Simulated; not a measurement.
# K3I3Li2Be2B2O6, a composed functional: a self-consistent calculation at fixed positions

Program: an electronic-structure code (development build), plane waves with its own PAW datasets. The cell is a stack of two films. It was generated, and needn't be a real material.

## Input

Lengths are in Å, energies in eV and positions fractional. Keys for the starting density, mixing and convergence are left out.

```yaml
crystal:
  lattice:
    - [4.795168, 0.000969, 0.002076]
    - [2.377197, 4.199364, 0.001608]
    - [0.007871, 0.002511, 18.177356]
  atoms:
    - { symbol: K, position: [0.617701, 0.551492, 0.060724] }
    - { symbol: K, position: [0.965137, 0.88021, 0.292914] }
    - { symbol: K, position: [0.313839, 0.198875, 0.538255] }
    - { symbol: I, position: [0.29642, 0.213813, 0.180169] }
    - { symbol: I, position: [0.622601, 0.558184, 0.410583] }
    - { symbol: I, position: [0.961225, 0.884445, 0.657167] }
    - { symbol: Li, position: [0.078963, 0.265374, 0.908993] }
    - { symbol: Li, position: [0.589514, 0.8643, 0.815851] }
    - { symbol: Be, position: [0.751393, 0.915556, 0.955883] }
    - { symbol: Be, position: [0.921436, 0.216495, 0.766253] }
    - { symbol: B, position: [0.445541, 0.580603, 0.930013] }
    - { symbol: B, position: [0.192048, 0.557455, 0.78684] }
    - { symbol: O, position: [0.519879, 0.811789, 0.919246] }
    - { symbol: O, position: [0.170305, 0.298766, 0.797624] }
    - { symbol: O, position: [0.706836, 0.25036, 0.931012] }
    - { symbol: O, position: [0.937718, 0.850953, 0.79102] }
    - { symbol: O, position: [0.51357, 0.50014, 0.766499] }
    - { symbol: O, position: [0.181035, 0.590826, 0.944431] }
kpoints:
  mp_grid: { grid: [4, 4, 1], shift: [0.5, 0.0, 0.0] }
magnetization:
  spin_polarized: false
scf:
  occupations: { method: fermi_dirac, width: 0.0452 }
  lower_state_search: "off"
hamiltonian:
  pseudopotentials: { kind: paw }
  xc: { exchange: r2scan, correlation: pbe }
basis:
  ecutwfc: 500
```

## Result

- Free energy: -31552.3397 eV per cell, -1752.9078 eV per atom (its zero depends on the PAW datasets)
- Energy extrapolated to zero smearing: -31552.3255 eV per cell
- Valence electrons: 130
- k-points at the start of the run: 8
- Spin: not polarised

Electrons near each atom are the smooth valence density's integral over a sphere (radii in Å: K 1.40, I 1.40, Li 1.40, Be 1.31, B 1.15, O 0.95). The spheres may overlap, only waves up to 11 Å⁻¹ are summed, and the values aren't ionic charges.

| Atom | Electrons |
|---|---|
| K 1 | 7.88 |
| K 2 | 7.83 |
| K 3 | 7.82 |
| I 4 | 15.15 |
| I 5 | 15.14 |
| I 6 | 15.19 |
| Li 7 | 3.47 |
| Li 8 | 4.00 |
| Be 9 | 3.39 |
| Be 10 | 3.32 |
| B 11 | 5.67 |
| B 12 | 5.41 |
| O 13 | 6.03 |
| O 14 | 6.07 |
| O 15 | 5.93 |
| O 16 | 6.03 |
| O 17 | 5.84 |
| O 18 | 6.01 |

Long-wave Fourier components of the smooth valence density, as its integral over the cell times exp(-iG·r), in electrons:

| h k l | d, Å | Re | Im |
|---|---|---|---|
| 0 0 1 | 18.177 | 9.98 | 16.0 |
| 0 0 2 | 9.089 | -9.55 | 11.8 |
| 0 0 3 | 6.059 | -3.90 | -0.25 |
| 0 0 4 | 4.544 | -5.19 | 19.2 |
| 0 1 0 | 4.199 | -6.11 | 3.03 |
| 1 0 0 | 4.173 | -4.01 | -2.42 |
| 1 1 0 | 4.156 | 3.43 | 4.76 |
| 0 1 1 | 4.091 | -16.4 | -0.48 |
| 0 1 -1 | 4.091 | 4.42 | -10.5 |
| 1 0 1 | 4.067 | -9.56 | 7.33 |
| 1 0 -1 | 4.066 | -4.08 | -18.7 |
| 1 1 1 | 4.052 | -18.5 | 9.24 |
| 1 1 -1 | 4.051 | 10.3 | -10.2 |
| 0 1 2 | 3.812 | -25.6 | -17.6 |

This state isn't known to be the ground state.
